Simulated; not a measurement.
# Ge4Fe3Dy2, PBE: a self-consistent calculation at fixed positions

Program: an electronic-structure code (development build), plane waves with its own PAW datasets. The cell is a crystal's, with a point defect. It was generated, and needn't be a real material.

## Input

Lengths are in Å, energies in eV and positions fractional. Keys for the starting density, mixing and convergence are left out.

```yaml
crystal:
  lattice:
    - [-1.90805, 2.133864, 5.330651]
    - [3.84961, -0.093924, 0.048259]
    - [-0.187848, 7.887863, 0.174103]
  atoms:
    - { symbol: Ge, position: [0.764927, 0.384322, 0.309736] }
    - { symbol: Ge, position: [0.751667, 0.353164, 0.8159] }
    - { symbol: Ge, position: [0.238841, 0.633484, 0.198694] }
    - { symbol: Ge, position: [0.250073, 0.631, 0.680929] }
    - { symbol: Fe, position: [0.512927, 0.244866, 0.621587] }
    - { symbol: Fe, position: [0.493626, 0.747755, 0.866951] }
    - { symbol: Fe, position: [0.507637, 0.734378, 0.382912] }
    - { symbol: Dy, position: [0.989682, 0.00752, 0.001057] }
    - { symbol: Dy, position: [0.977129, 0.977484, 0.513591] }
kpoints:
  mp_grid: { grid: [4, 5, 3], shift: [0.5, 0.0, 0.0] }
magnetization:
  spin_polarized: false
scf:
  occupations: { method: fermi_dirac }
  lower_state_search: "off"
hamiltonian:
  pseudopotentials: { kind: paw }
  xc: pbe
basis:
  ecutwfc: 420
```

## Result

- Free energy: -51827.3649 eV per cell, -5758.5961 eV per atom (its zero depends on the PAW datasets)
- Energy extrapolated to zero smearing: -51826.4832 eV per cell
- Valence electrons: 144
- k-points at the start of the run: 30
- Spin: not polarised

Electrons near each atom are the smooth valence density's integral over a sphere (radii in Å: Ge 1.40, Fe 1.40, Dy 1.40). The spheres may overlap, only waves up to 11 Å⁻¹ are summed, and the values aren't ionic charges.

| Atom | Electrons |
|---|---|
| Ge 1 | 13.37 |
| Ge 2 | 13.28 |
| Ge 3 | 13.01 |
| Ge 4 | 13.47 |
| Fe 5 | 15.96 |
| Fe 6 | 15.83 |
| Fe 7 | 15.92 |
| Dy 8 | 17.91 |
| Dy 9 | 17.97 |

Long-wave Fourier components of the smooth valence density, as its integral over the cell times exp(-iG·r), in electrons:

| h k l | d, Å | Re | Im |
|---|---|---|---|
| 0 0 1 | 7.278 | -12.7 | 12.1 |
| 1 0 1 | 5.384 | 10.9 | -12.6 |
| 1 0 0 | 5.306 | -7.25 | 4.77 |
| 1 0 2 | 3.747 | -2.08 | -11.4 |
| 1 0 -1 | 3.669 | 10.5 | 8.92 |
| 0 1 0 | 3.646 | -1.41 | 14.1 |
| 0 0 2 | 3.639 | -1.58 | 10.5 |
| 1 -1 0 | 3.585 | -4.10 | 14.3 |
| 1 -1 1 | 3.474 | 5.68 | 7.73 |
| 0 1 1 | 3.370 | 10.7 | 7.49 |
| 0 1 -1 | 3.159 | -6.90 | 0.19 |
| 1 -1 -1 | 3.008 | -6.21 | 9.09 |
| 2 0 1 | 2.873 | -7.87 | 9.36 |
| 1 -1 2 | 2.821 | 28.3 | 0.44 |

This state isn't known to be the ground state.
